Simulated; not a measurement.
# S8Tb4K2Cu2Se, PBE: a self-consistent calculation at fixed positions

Program: an electronic-structure code (development build), plane waves with its own PAW datasets. The cell is a crystal's, with a point defect. It was generated, and needn't be a real material.

## Input

Lengths are in Å, energies in eV and positions fractional. Keys for the starting density, mixing and convergence are left out.

```yaml
crystal:
  lattice:
    - [3.961283, 0.033406, -0.037366]
    - [1.924132, -6.568489, 0.112949]
    - [0.129112, 0.26887, -13.760095]
  atoms:
    - { symbol: S, position: [0.428785, 0.138101, 0.751433] }
    - { symbol: S, position: [0.566774, 0.86115, 0.251541] }
    - { symbol: Tb, position: [0.364886, 0.266713, 0.937323] }
    - { symbol: Tb, position: [0.624764, 0.732268, 0.438104] }
    - { symbol: Tb, position: [0.637414, 0.733293, 0.063498] }
    - { symbol: Tb, position: [0.368644, 0.259412, 0.562214] }
    - { symbol: K, position: [0.112004, 0.784045, 0.751835] }
    - { symbol: K, position: [0.888286, 0.218776, 0.249263] }
    - { symbol: Cu, position: [0.831502, 0.323833, 0.750914] }
    - { symbol: Cu, position: [0.155956, 0.675239, 0.251922] }
    - { symbol: S, position: [0.25739, 0.476455, 0.389261] }
    - { symbol: S, position: [0.742319, 0.528123, 0.890025] }
    - { symbol: S, position: [0.73278, 0.527203, 0.611626] }
    - { symbol: S, position: [0.261507, 0.470356, 0.113261] }
    - { symbol: S, position: [0.015094, 0.995474, 0.999807] }
    - { symbol: S, position: [0.985414, 0.003539, 0.498881] }
    - { symbol: Se, position: [0.853622, 0.310706, 0.440218] }
kpoints:
  mp_grid: { grid: [5, 3, 2], shift: [0.5, 0.0, 0.0] }
magnetization:
  spin_polarized: false
scf:
  occupations: { method: fermi_dirac }
  lower_state_search: "off"
hamiltonian:
  pseudopotentials: { kind: paw }
  xc: pbe
basis:
  ecutwfc: 420
```

## Result

- Free energy: -68786.5629 eV per cell, -4046.2684 eV per atom (its zero depends on the PAW datasets)
- Energy extrapolated to zero smearing: -68785.0548 eV per cell
- Valence electrons: 196
- k-points at the start of the run: 16
- Spin: not polarised

Electrons near each atom are the smooth valence density's integral over a sphere (radii in Å: S 1.32, Tb 1.40, K 1.40, Cu 1.40, Se 1.40). The spheres may overlap, only waves up to 11 Å⁻¹ are summed, and the values aren't ionic charges.

| Atom | Electrons |
|---|---|
| S 1 | 5.47 |
| S 2 | 5.46 |
| Tb 3 | 16.89 |
| Tb 4 | 17.04 |
| Tb 5 | 16.89 |
| Tb 6 | 17.17 |
| K 7 | 7.86 |
| K 8 | 7.94 |
| Cu 9 | 18.72 |
| Cu 10 | 18.75 |
| S 11 | 5.64 |
| S 12 | 5.45 |
| S 13 | 5.44 |
| S 14 | 5.44 |
| S 15 | 5.35 |
| S 16 | 5.56 |
| Se 17 | 15.65 |

Long-wave Fourier components of the smooth valence density, as its integral over the cell times exp(-iG·r), in electrons:

| h k l | d, Å | Re | Im |
|---|---|---|---|
| 0 0 1 | 13.750 | -14.6 | -5.87 |
| 0 0 2 | 6.875 | 10.5 | 10.8 |
| 0 1 0 | 6.581 | -28.0 | -13.5 |
| 0 1 -1 | 6.029 | -37.7 | 9.70 |
| 0 1 1 | 5.847 | 46.4 | 14.6 |
| 0 1 -2 | 4.850 | -3.35 | -5.22 |
| 0 1 2 | 4.663 | 12.8 | -13.0 |
| 0 0 3 | 4.583 | -6.30 | -12.0 |
| 0 1 -3 | 3.832 | -13.7 | 1.40 |
| 1 0 0 | 3.810 | -3.57 | 10.1 |
| 1 1 0 | 3.775 | -4.56 | -10.8 |
| 1 0 1 | 3.699 | -12.2 | -12.8 |
| 0 1 3 | 3.694 | 16.7 | 10.1 |
| 1 1 1 | 3.646 | 0.15 | 8.48 |

This state isn't known to be the ground state.
